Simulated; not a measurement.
# Co2Sn2Ce2, r2SCAN: a self-consistent calculation at fixed positions

Program: an electronic-structure code (development build), plane waves with its own PAW datasets. The cell is a known structure type with other elements put in, at an estimated volume. It was generated, and needn't be a real material.

## Input

Lengths are in Å, energies in eV and positions fractional. Keys for the starting density, mixing and convergence are left out.

```yaml
crystal:
  lattice:
    - [4.412495, 0.0, 0.0]
    - [0.0, 4.412495, 0.0]
    - [0.0, 0.0, 7.264216]
  atoms:
    - { symbol: Co, position: [0.0, 0.0, 0.0] }
    - { symbol: Co, position: [0.5, 0.5, 0.0] }
    - { symbol: Sn, position: [0.0, 0.5, 0.83] }
    - { symbol: Sn, position: [0.5, 0.0, 0.17] }
    - { symbol: Ce, position: [0.0, 0.5, 0.33] }
    - { symbol: Ce, position: [0.5, 0.0, 0.67] }
kpoints:
  mp_grid: { grid: [4, 4, 3], shift: [0.5, 0.5, 0.5] }
magnetization:
  spin_polarized: false
scf:
  occupations: { method: fermi_dirac }
  lower_state_search: standard
hamiltonian:
  pseudopotentials: { kind: paw }
  xc: r2scan
basis:
  ecutwfc: 500
```

## Result

- Free energy: -35520.8503 eV per cell, -5920.1417 eV per atom (its zero depends on the PAW datasets)
- Energy extrapolated to zero smearing: -35520.5674 eV per cell
- Valence electrons: 86
- k-points at the start of the run: 6
- Spin: not polarised

Electrons near each atom are the smooth valence density's integral over a sphere (radii in Å: Co 1.39, Sn 1.40, Ce 1.40). The spheres may overlap, only waves up to 11 Å⁻¹ are summed, and the values aren't ionic charges.

| Atom | Electrons |
|---|---|
| Co 1 | 16.78 |
| Co 2 | 16.78 |
| Sn 3 | 12.53 |
| Sn 4 | 12.53 |
| Ce 5 | 9.26 |
| Ce 6 | 9.26 |

Long-wave Fourier components of the smooth valence density, as its integral over the cell times exp(-iG·r), in electrons:

| h k l | d, Å | Re | Im |
|---|---|---|---|
| 0 0 1 | 7.264 | 34.8 | 0.00 |
| 0 1 1 | 3.771 | 0.00 | -6.10 |
| 0 1 -1 | 3.771 | 0.00 | 6.10 |
| 1 0 1 | 3.771 | 0.00 | 6.10 |
| 1 0 -1 | 3.771 | 0.00 | -6.10 |
| 0 0 2 | 3.632 | 10.7 | 0.00 |
| 1 1 0 | 3.120 | -0.60 | 0.00 |
| 1 -1 0 | 3.120 | -0.60 | 0.00 |
| 1 1 1 | 2.867 | 21.1 | 0.00 |
| 1 1 -1 | 2.867 | 21.1 | 0.00 |
| 1 -1 1 | 2.867 | 21.1 | 0.00 |
| 1 -1 -1 | 2.867 | 21.1 | 0.00 |
| 0 1 2 | 2.804 | 0.00 | -19.6 |
| 0 1 -2 | 2.804 | 0.00 | 19.6 |

This state isn't known to be the ground state.
